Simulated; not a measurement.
# PdMn3NCl4Os, LDA: a self-consistent calculation at fixed positions

Program: an electronic-structure code (development build), plane waves with its own PAW datasets. The cell is a stack of two films. It was generated, and needn't be a real material.

## Input

Lengths are in Å, energies in eV and positions fractional. Keys for the starting density, mixing and convergence are left out.

```yaml
crystal:
  lattice:
    - [5.378763, 0.104226, -0.174202]
    - [0.069073, 3.793757, -0.07296]
    - [-0.266006, -0.16811, 8.572585]
  atoms:
    - { symbol: Pd, position: [0.365003, 0.969117, 0.077094], spin: 1.0 }
    - { symbol: Mn, position: [0.888491, 0.923164, 0.069269], spin: -4.5 }
    - { symbol: Mn, position: [0.620243, 0.423159, 0.261936], spin: -4.5 }
    - { symbol: Mn, position: [0.090985, 0.338992, 0.236583], spin: 4.5 }
    - { symbol: "N", position: [0.867662, 0.449389, 0.064811] }
    - { symbol: Cl, position: [0.153588, 0.733329, 0.756298] }
    - { symbol: Cl, position: [0.504142, 0.707048, 0.58369] }
    - { symbol: Os, position: [0.307584, 0.292243, 0.681324], spin: -2.0 }
    - { symbol: Cl, position: [0.556724, 0.148238, 0.847788] }
    - { symbol: Cl, position: [0.037403, 0.225285, 0.490139] }
kpoints:
  mp_grid: { grid: [4, 5, 2], shift: [0.5, 0.0, 0.5] }
magnetization:
  spin_polarized: true
scf:
  occupations: { method: fermi_dirac, width: 0.1191 }
hamiltonian:
  pseudopotentials: { kind: paw }
  xc: lda
basis:
  ecutwfc: 420
```

## Result

- Free energy: -34031.3393 eV per cell, -3403.1339 eV per atom (its zero depends on the PAW datasets)
- Energy extrapolated to zero smearing: -34031.1939 eV per cell
- Valence electrons: 112
- k-points at the start of the run: 20
- Spin: collinear
- Total spin moment of the cell: about -4.2 μB

Electrons near each atom are the smooth valence density's integral over a sphere (radii in Å: Pd 1.40, Mn 1.40, N 1.02, Cl 1.28, Os 1.40). The spheres may overlap, only waves up to 11 Å⁻¹ are summed, and the values aren't ionic charges. The spin moments are the program's own, from other spheres that don't overlap.

| Atom | Electrons | Spin moment, μB |
|---|---|---|
| Pd 1 | 17.32 | -0.04 |
| Mn 2 | 15.00 | -2.30 |
| Mn 3 | 14.01 | -3.60 |
| Mn 4 | 14.86 | 2.43 |
| N 5 | 4.91 | 0.06 |
| Cl 6 | 6.88 | -0.01 |
| Cl 7 | 6.47 | -0.01 |
| Os 8 | 16.31 | -0.06 |
| Cl 9 | 6.77 | -0.03 |
| Cl 10 | 6.49 | 0.00 |

Long-wave Fourier components of the smooth valence density, as its integral over the cell times exp(-iG·r), in electrons:

| h k l | d, Å | Re | Im |
|---|---|---|---|
| 0 0 1 | 8.555 | 18.3 | -16.2 |
| 1 0 0 | 5.368 | -2.57 | -14.2 |
| 1 0 -1 | 4.680 | -11.5 | 16.0 |
| 1 0 1 | 4.425 | 16.8 | -3.92 |
| 0 0 2 | 4.277 | -12.3 | -32.3 |
| 0 1 0 | 3.790 | 2.16 | -18.4 |
| 0 1 -1 | 3.514 | 26.4 | 2.99 |
| 1 0 -2 | 3.452 | 15.2 | 8.37 |
| 0 1 1 | 3.418 | 13.4 | 13.7 |
| 1 0 2 | 3.248 | -5.84 | 6.39 |
| 1 1 0 | 3.150 | -8.29 | -6.93 |
| 1 -1 0 | 3.045 | 6.94 | -3.91 |
| 1 1 -1 | 3.022 | 15.3 | 6.36 |
| 1 1 1 | 2.893 | -19.1 | -0.65 |

This state isn't known to be the ground state.
